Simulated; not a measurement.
# KBr, r2SCAN: a self-consistent calculation at fixed positions

Program: an electronic-structure code (development build), plane waves with its own PAW datasets. The cell is a known structure type with other elements put in, at an estimated volume. It was generated, and needn't be a real material.

## Input

Lengths are in Å, energies in eV and positions fractional. Keys for the starting density, mixing and convergence are left out.

```yaml
crystal:
  lattice:
    - [0.0, 3.345031, 3.345031]
    - [3.345031, 0.0, 3.345031]
    - [3.345031, 3.345031, 0.0]
  atoms:
    - { symbol: K, position: [0.0, 0.0, 0.0] }
    - { symbol: Br, position: [0.5, 0.5, 0.5] }
kpoints:
  mp_grid: { grid: [5, 5, 5], shift: [0.0, 0.0, 0.0] }
magnetization:
  spin_polarized: false
scf:
  occupations: { method: fermi_dirac }
  lower_state_search: "off"
hamiltonian:
  pseudopotentials: { kind: paw }
  xc: r2scan
basis:
  ecutwfc: 500
```

## Result

- Free energy: -4339.3086 eV per cell, -2169.6543 eV per atom (its zero depends on the PAW datasets)
- Energy extrapolated to zero smearing: -4339.3086 eV per cell
- Valence electrons: 16
- k-points at the start of the run: 10
- Spin: not polarised

Electrons near each atom are the smooth valence density's integral over a sphere (radii in Å: K 1.40, Br 1.40). The spheres may overlap, only waves up to 11 Å⁻¹ are summed, and the values aren't ionic charges.

| Atom | Electrons |
|---|---|
| K 1 | 7.81 |
| Br 2 | 6.12 |

Long-wave Fourier components of the smooth valence density, as its integral over the cell times exp(-iG·r), in electrons:

| h k l | d, Å | Re | Im |
|---|---|---|---|
| 0 1 0 | 3.862 | 1.85 | 0.00 |
| 1 0 0 | 3.862 | 1.85 | 0.00 |
| 0 0 1 | 3.862 | 1.85 | 0.00 |
| 1 1 1 | 3.862 | 1.85 | 0.00 |
| 1 1 0 | 3.345 | 9.03 | 0.00 |
| 0 1 1 | 3.345 | 9.03 | 0.00 |
| 1 0 1 | 3.345 | 9.03 | 0.00 |
| 1 -1 0 | 2.365 | 5.42 | 0.00 |
| 1 2 1 | 2.365 | 5.42 | 0.00 |
| 2 1 1 | 2.365 | 5.42 | 0.00 |
| 0 1 -1 | 2.365 | 5.42 | 0.00 |
| 1 0 -1 | 2.365 | 5.42 | 0.00 |
| 1 1 2 | 2.365 | 5.42 | 0.00 |
| 0 2 1 | 2.017 | 2.25 | 0.00 |

This state isn't known to be the ground state.
